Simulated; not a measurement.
# Ni2SrSb2, r2SCANh: a self-consistent calculation at fixed positions

Program: an electronic-structure code (development build), plane waves with its own PAW datasets. The cell matches entry 1538260 of the Crystallography Open Database, at 1.028 times its volume per atom.

## Input

Lengths are in Å, energies in eV and positions fractional. Keys for the starting density, mixing and convergence are left out.

```yaml
crystal:
  lattice:
    - [0.0, 4.460719, 0.0]
    - [4.460719, 0.0, 0.0]
    - [2.23036, 2.23036, -5.38869]
  atoms:
    - { symbol: Ni, position: [0.75, 0.25, 0.5], spin: 2.0 }
    - { symbol: Ni, position: [0.25, 0.75, 0.5], spin: 2.0 }
    - { symbol: Sr, position: [0.0, 0.0, 0.0] }
    - { symbol: Sb, position: [0.375, 0.375, 0.25] }
    - { symbol: Sb, position: [0.625, 0.625, 0.75] }
kpoints:
  mp_grid: { grid: [3, 3, 2], shift: [0, 0, 0] }
magnetization:
  spin_polarized: true
scf:
  occupations: { method: fermi_dirac }
hamiltonian:
  pseudopotentials: { kind: paw }
  xc: r2scanh
basis:
  ecutwfc: 500
```

## Result

The hybrid ran on the mesh above. Its free energy and density were then corrected to a 5×5×4 mesh, by adding the change that an r2SCAN run showed between the two meshes.

- Free energy: -28243.7837 eV per cell, -5648.7567 eV per atom (its zero depends on the PAW datasets)
- Valence electrons: 76
- k-points at the start of the run: 8
- Spin: collinear, with every site's spin moment under 0.01 μB

Electrons near each atom are the smooth valence density's integral over a sphere (radii in Å: Ni 1.38, Sr 1.40, Sb 1.40). The spheres may overlap, only waves up to 11 Å⁻¹ are summed, and the values aren't ionic charges.

| Atom | Electrons |
|---|---|
| Ni 1 | 17.64 |
| Ni 2 | 17.64 |
| Sr 3 | 7.99 |
| Sb 4 | 13.31 |
| Sb 5 | 13.31 |

Long-wave Fourier components of the smooth valence density, as the integral over the cell of the density times exp(-iG·r), in electrons:

| h k l | d, Å | Re | Im |
|---|---|---|---|
| 0 0 1 | 5.389 | -25.4 | 0.00 |
| 0 1 0 | 4.122 | -9.34 | 0.00 |
| 0 1 1 | 4.122 | -9.34 | 0.00 |
| 1 0 0 | 4.122 | -9.34 | 0.00 |
| 1 0 1 | 4.122 | -9.34 | 0.00 |
| 1 -1 0 | 3.154 | -4.73 | 0.00 |
| 1 1 1 | 3.154 | -4.73 | 0.00 |
| 0 1 2 | 2.798 | 16.0 | 0.00 |
| 0 1 -1 | 2.798 | 16.0 | 0.00 |
| 1 0 2 | 2.798 | 16.0 | 0.00 |
| 1 0 -1 | 2.798 | 16.0 | 0.00 |
| 1 1 0 | 2.722 | 30.1 | 0.00 |
| 1 1 2 | 2.722 | 30.1 | 0.00 |
| 1 -1 1 | 2.722 | 30.1 | 0.00 |

This state isn't known to be the ground state.
